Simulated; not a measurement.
# Pb2Tl4Hf2Se8, PBE: a self-consistent calculation at fixed positions

Program: an electronic-structure code (development build), plane waves with its own PAW datasets. The cell is a slab in vacuum. It was generated, and needn't be a real material.

## Input

Lengths are in Å, energies in eV and positions fractional. Keys for the starting density, mixing and convergence are left out.

```yaml
crystal:
  lattice:
    - [8.67208, 0.0, 0.0]
    - [-4.338705, -8.163022, 0.0]
    - [0.0, 0.0, 20.9862799]
  atoms:
    - { symbol: Pb, position: [0.597981, 0.965043, 0.3760381] }
    - { symbol: Pb, position: [0.269019, 0.817171, 0.53437079] }
    - { symbol: Tl, position: [0.111302, 0.441622, 0.3865139] }
    - { symbol: Tl, position: [0.609161, 0.492002, 0.36232656] }
    - { symbol: Tl, position: [0.76817, 0.333267, 0.53514539] }
    - { symbol: Tl, position: [0.245618, 0.254809, 0.55145993] }
    - { symbol: Hf, position: [0.085478, 0.987194, 0.36677373] }
    - { symbol: Hf, position: [0.811769, 0.842046, 0.5540862] }
    - { symbol: Se, position: [0.899538, 0.696096, 0.4688777] }
    - { symbol: Se, position: [0.107838, 0.965161, 0.61251411] }
    - { symbol: Se, position: [0.93254, 0.078317, 0.44650151] }
    - { symbol: Se, position: [0.671088, 0.568829, 0.63017593] }
    - { symbol: Se, position: [0.094507, 0.540658, 0.63767344] }
    - { symbol: Se, position: [0.361604, 0.084873, 0.45601056] }
    - { symbol: Se, position: [0.638258, 0.989905, 0.61574984] }
    - { symbol: Se, position: [0.455268, 0.623772, 0.46125485] }
kpoints:
  mp_grid: { grid: [3, 3, 1], shift: [0.0, 0.0, 0.0] }
magnetization:
  spin_polarized: false
scf:
  occupations: { method: fermi_dirac }
hamiltonian:
  pseudopotentials: { kind: paw }
  xc: pbe
basis:
  ecutwfc: 420
efield:
  axis: 3
  dipole_correction: true
```

## Result

- Free energy: -144785.2479 eV per cell, -9049.0780 eV per atom (its zero depends on the PAW datasets)
- Energy extrapolated to zero smearing: -144784.9986 eV per cell
- Valence electrons: 260
- k-points at the start of the run: 5
- Spin: not polarised

Electrons near each atom are the smooth valence density's integral over a sphere (radii in Å: Pb 1.40, Tl 1.40, Hf 1.40, Se 1.40). The spheres may overlap, only waves up to 11 Å⁻¹ are summed, and the values aren't ionic charges.

| Atom | Electrons |
|---|---|
| Pb 1 | 11.81 |
| Pb 2 | 11.87 |
| Tl 3 | 11.14 |
| Tl 4 | 11.14 |
| Tl 5 | 11.12 |
| Tl 6 | 11.19 |
| Hf 7 | 23.67 |
| Hf 8 | 23.79 |
| Se 9 | 14.99 |
| Se 10 | 15.03 |
| Se 11 | 15.05 |
| Se 12 | 14.73 |
| Se 13 | 14.61 |
| Se 14 | 14.93 |
| Se 15 | 14.79 |
| Se 16 | 14.80 |

Long-wave Fourier components of the smooth valence density, as its integral over the cell times exp(-iG·r), in electrons:

| h k l | d, Å | Re | Im |
|---|---|---|---|
| 0 0 1 | 20.986 | -213 | -0.22 |
| 0 0 2 | 10.493 | 103 | -2.25 |
| 0 1 0 | 8.163 | 37.9 | 34.3 |
| 1 -1 0 | 7.660 | 43.4 | -13.2 |
| 1 0 0 | 7.658 | 28.6 | 11.0 |
| 0 1 1 | 7.608 | -45.9 | -41.2 |
| 0 1 -1 | 7.608 | -21.0 | -16.9 |
| 1 -1 1 | 7.195 | -37.1 | -1.28 |
| 1 -1 -1 | 7.195 | -36.0 | 22.1 |
| 1 0 1 | 7.194 | -34.3 | -9.03 |
| 1 0 -1 | 7.194 | -10.2 | -10.1 |
| 0 0 3 | 6.995 | 4.79 | 5.80 |
| 0 1 2 | 6.443 | 39.2 | 29.2 |
| 0 1 -2 | 6.443 | 3.07 | 4.17 |

This state isn't known to be the ground state.
